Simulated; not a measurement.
# U2Se2Sb2, PBE: a self-consistent calculation at fixed positions

Program: an electronic-structure code (development build), plane waves with its own PAW datasets. The cell matches entry 9008343 of the Crystallography Open Database, at 1.022 times its volume per atom.

## Input

Lengths are in Å, energies in eV and positions fractional. Keys for the starting density, mixing and convergence are left out.

```yaml
crystal:
  lattice:
    - [4.203047, 0.0, 0.0]
    - [0.0, 4.203047, 0.0]
    - [0.0, 0.0, 8.743507]
  atoms:
    - { symbol: U, position: [0.0, 0.0, 0.0] }
    - { symbol: U, position: [0.5, 0.5, 0.0] }
    - { symbol: Se, position: [0.5, 0.0, 0.6315] }
    - { symbol: Se, position: [0.0, 0.5, 0.3685] }
    - { symbol: Sb, position: [0.5, 0.0, 0.2885] }
    - { symbol: Sb, position: [0.0, 0.5, 0.7115] }
kpoints:
  mp_grid: { grid: [4, 4, 2], shift: [0.5, 0.5, 0.0] }
magnetization:
  spin_polarized: false
scf:
  occupations: { method: fermi_dirac }
  lower_state_search: "off"
hamiltonian:
  pseudopotentials: { kind: paw }
  xc: pbe
basis:
  ecutwfc: 420
```

## Result

- Free energy: -52086.2882 eV per cell, -8681.0480 eV per atom (its zero depends on the PAW datasets)
- Energy extrapolated to zero smearing: -52086.0385 eV per cell
- Valence electrons: 90
- k-points at the start of the run: 6
- Spin: not polarised

Electrons near each atom are the smooth valence density's integral over a sphere (radii in Å: U 1.40, Se 1.40, Sb 1.40). The spheres may overlap, only waves up to 11 Å⁻¹ are summed, and the values aren't ionic charges.

| Atom | Electrons |
|---|---|
| U 1 | 11.18 |
| U 2 | 11.18 |
| Se 3 | 14.83 |
| Se 4 | 14.83 |
| Sb 5 | 13.03 |
| Sb 6 | 13.03 |

Long-wave Fourier components of the smooth valence density, as the integral over the cell of the density times exp(-iG·r), in electrons:

| h k l | d, Å | Re | Im |
|---|---|---|---|
| 0 0 1 | 8.743 | -2.43 | 0.00 |
| 0 0 2 | 4.372 | -4.48 | 0.00 |
| 0 1 1 | 3.788 | 0.00 | -2.15 |
| 0 1 -1 | 3.788 | 0.00 | 2.15 |
| 1 0 1 | 3.788 | 0.00 | 2.15 |
| 1 0 -1 | 3.788 | 0.00 | -2.15 |
| 0 1 2 | 3.030 | 0.00 | -13.6 |
| 0 1 -2 | 3.030 | 0.00 | 13.6 |
| 1 0 2 | 3.030 | 0.00 | 13.6 |
| 1 0 -2 | 3.030 | 0.00 | -13.6 |
| 1 1 0 | 2.972 | -28.6 | 0.00 |
| 1 -1 0 | 2.972 | -28.6 | 0.00 |
| 0 0 3 | 2.914 | 38.8 | 0.00 |
| 1 1 1 | 2.814 | 27.6 | 0.00 |

This state isn't known to be the ground state.
